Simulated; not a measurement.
# Y4Ta4O16, a composed functional: a self-consistent calculation at fixed positions

Program: an electronic-structure code (development build), plane waves with its own PAW datasets. The cell is a slab in vacuum. It was generated, and needn't be a real material.

## Input

Lengths are in Å, energies in eV and positions fractional. Keys for the starting density, mixing and convergence are left out.

```yaml
crystal:
  lattice:
    - [5.26217, 0.0, 0.0]
    - [-0.358543, -5.487994, 0.0]
    - [0.0, 0.0, 26.7546122]
  atoms:
    - { symbol: "Y", position: [0.944605, 0.762291, 0.38352677] }
    - { symbol: "Y", position: [0.812309, 0.743072, 0.58496136] }
    - { symbol: "Y", position: [0.909275, 0.181283, 0.48287891] }
    - { symbol: "Y", position: [0.722308, 0.189501, 0.68028409] }
    - { symbol: Ta, position: [0.449338, 0.272593, 0.38720369] }
    - { symbol: Ta, position: [0.313716, 0.238755, 0.57871635] }
    - { symbol: Ta, position: [0.373287, 0.684028, 0.48322867] }
    - { symbol: Ta, position: [0.260276, 0.628284, 0.68229777] }
    - { symbol: O, position: [0.206814, 0.438373, 0.42919122] }
    - { symbol: O, position: [0.079415, 0.441022, 0.63129316] }
    - { symbol: O, position: [0.710653, 0.44779, 0.33283496] }
    - { symbol: O, position: [0.567776, 0.426576, 0.52934076] }
    - { symbol: O, position: [0.650876, 0.501158, 0.43224049] }
    - { symbol: O, position: [0.549296, 0.465744, 0.62835614] }
    - { symbol: O, position: [0.232031, 0.505761, 0.33703207] }
    - { symbol: O, position: [0.150373, 0.518918, 0.52753994] }
    - { symbol: O, position: [0.232775, 0.054865, 0.35128254] }
    - { symbol: O, position: [0.089534, 0.013407, 0.55006895] }
    - { symbol: O, position: [0.679686, 0.045687, 0.42063068] }
    - { symbol: O, position: [0.516842, 0.029768, 0.62124255] }
    - { symbol: O, position: [0.750827, 0.914978, 0.31770223] }
    - { symbol: O, position: [0.598687, 0.915091, 0.51627167] }
    - { symbol: O, position: [0.171664, 0.910916, 0.45276403] }
    - { symbol: O, position: [0.015753, 0.865645, 0.64623835] }
kpoints:
  mp_grid: { grid: [4, 4, 1], shift: [0.0, 0.0, 0.0] }
magnetization:
  spin_polarized: false
scf:
  occupations: { method: fermi_dirac, width: 0.0309 }
  lower_state_search: "off"
hamiltonian:
  pseudopotentials: { kind: paw }
  xc:
    exchange: { pbe: { weight: 1.0, kappa: 0.88, mu: 0.2718 } }
    correlation: lda
efield:
  axis: 3
  dipole_correction: true
  amplitude: -0.259
basis:
  ecutwfc: 420
```

## Result

- Free energy: -65362.8456 eV per cell, -2723.4519 eV per atom (its zero depends on the PAW datasets)
- Energy extrapolated to zero smearing: -65362.8148 eV per cell
- Valence electrons: 192
- k-points at the start of the run: 10
- Spin: not polarised

Electrons near each atom are the smooth valence density's integral over a sphere (radii in Å: Y 1.40, Ta 1.40, O 0.95). The spheres may overlap, only waves up to 11 Å⁻¹ are summed, and the values aren't ionic charges.

| Atom | Electrons |
|---|---|
| Y 1 | 8.88 |
| Y 2 | 9.01 |
| Y 3 | 8.97 |
| Y 4 | 8.87 |
| Ta 5 | 11.69 |
| Ta 6 | 11.52 |
| Ta 7 | 11.89 |
| Ta 8 | 11.01 |
| O 9 | 5.83 |
| O 10 | 5.78 |
| O 11 | 5.36 |
| O 12 | 5.74 |
| O 13 | 5.79 |
| O 14 | 5.77 |
| O 15 | 5.35 |
| O 16 | 5.86 |
| O 17 | 5.66 |
| O 18 | 5.90 |
| O 19 | 5.80 |
| O 20 | 5.81 |
| O 21 | 5.24 |
| O 22 | 5.83 |
| O 23 | 5.86 |
| O 24 | 5.74 |

Long-wave Fourier components of the smooth valence density, as the integral over the cell of the density times exp(-iG·r), in electrons:

| h k l | d, Å | Re | Im |
|---|---|---|---|
| 0 0 1 | 26.755 | -145 | 6.93 |
| 0 0 2 | 13.377 | 46.2 | -3.89 |
| 0 0 3 | 8.918 | 26.1 | -4.69 |
| 0 0 4 | 6.689 | -32.9 | 7.55 |
| 0 1 0 | 5.488 | -8.11 | -2.93 |
| 0 1 1 | 5.376 | 3.55 | 0.19 |
| 0 1 -1 | 5.376 | 5.87 | 4.98 |
| 0 0 5 | 5.351 | 1.15 | -2.62 |
| 1 0 0 | 5.251 | -8.23 | -10.1 |
| 1 0 1 | 5.153 | 11.6 | 10.4 |
| 1 0 -1 | 5.153 | 2.39 | 8.41 |
| 0 1 2 | 5.077 | 3.45 | 0.04 |
| 0 1 -2 | 5.077 | 0.29 | -1.59 |
| 1 0 2 | 4.888 | -7.52 | -8.99 |

This state isn't known to be the ground state.
